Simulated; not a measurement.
# Zr2Pd, LDA with spin-orbit coupling: a self-consistent calculation at fixed positions

Program: an electronic-structure code (development build), plane waves with its own PAW datasets. The cell is strained, with displaced atoms. It was generated, and needn't be a real material.

## Input

Lengths are in Å, energies in eV and positions fractional. Keys for the starting density, mixing and convergence are left out.

```yaml
crystal:
  lattice:
    - [0.087359, 3.3164, -0.038818]
    - [3.304773, 0.087359, -0.001575]
    - [1.698659, 1.765773, -5.245674]
  atoms:
    - { symbol: Zr, position: [0.403021, 0.330836, 0.31393] }
    - { symbol: Zr, position: [0.709558, 0.683939, 0.675379] }
    - { symbol: Pd, position: [0.032978, 0.931707, 0.996568], spin: 1, spin_axis: [0.29339, 0.30499, -0.90604] }
kpoints:
  mp_grid: { grid: [6, 6, 4], shift: [0.5, 0.5, 0.0] }
magnetization:
  noncollinear: true
  spin_orbit: true
scf:
  occupations: { method: fermi_dirac }
hamiltonian:
  pseudopotentials: { kind: paw_fr }
  xc: lda
basis:
  ecutwfc: 420
```

## Result

- Free energy: -15004.5062 eV per cell, -5001.5021 eV per atom (its zero depends on the PAW datasets)
- Energy extrapolated to zero smearing: -15004.4745 eV per cell
- Valence electrons: 42
- k-points at the start of the run: 144
- Spin: spinor wavefunctions, with every site's spin moment under 0.01 μB

Electrons near each atom are the smooth valence density's integral over a sphere (radii in Å: Zr 1.40, Pd 1.40). The spheres may overlap, only waves up to 11 Å⁻¹ are summed, and the values aren't ionic charges.

| Atom | Electrons |
|---|---|
| Zr 1 | 10.18 |
| Zr 2 | 10.18 |
| Pd 3 | 17.46 |

Long-wave Fourier components of the smooth valence density, as the integral over the cell of the density times exp(-iG·r), in electrons:

| h k l | d, Å | Re | Im |
|---|---|---|---|
| 0 0 1 | 5.224 | 7.58 | 0.07 |
| 1 0 1 | 3.179 | 5.95 | -0.25 |
| 0 1 1 | 3.148 | 3.08 | 5.40 |
| 0 1 0 | 3.148 | 5.44 | 5.31 |
| 1 0 0 | 3.136 | 5.15 | -0.01 |
| 0 0 2 | 2.612 | 3.94 | 0.02 |
| 1 0 2 | 2.429 | 17.8 | -4.04 |
| 1 1 1 | 2.402 | 17.1 | -0.84 |
| 0 1 2 | 2.396 | 16.7 | 4.43 |
| 0 1 -1 | 2.396 | 17.2 | 3.02 |
| 1 0 -1 | 2.372 | 16.8 | -5.27 |
| 1 -1 0 | 2.279 | 14.6 | -7.61 |
| 1 1 2 | 2.197 | 5.56 | 3.07 |
| 1 1 0 | 2.168 | 4.83 | 3.16 |

This state isn't known to be the ground state.
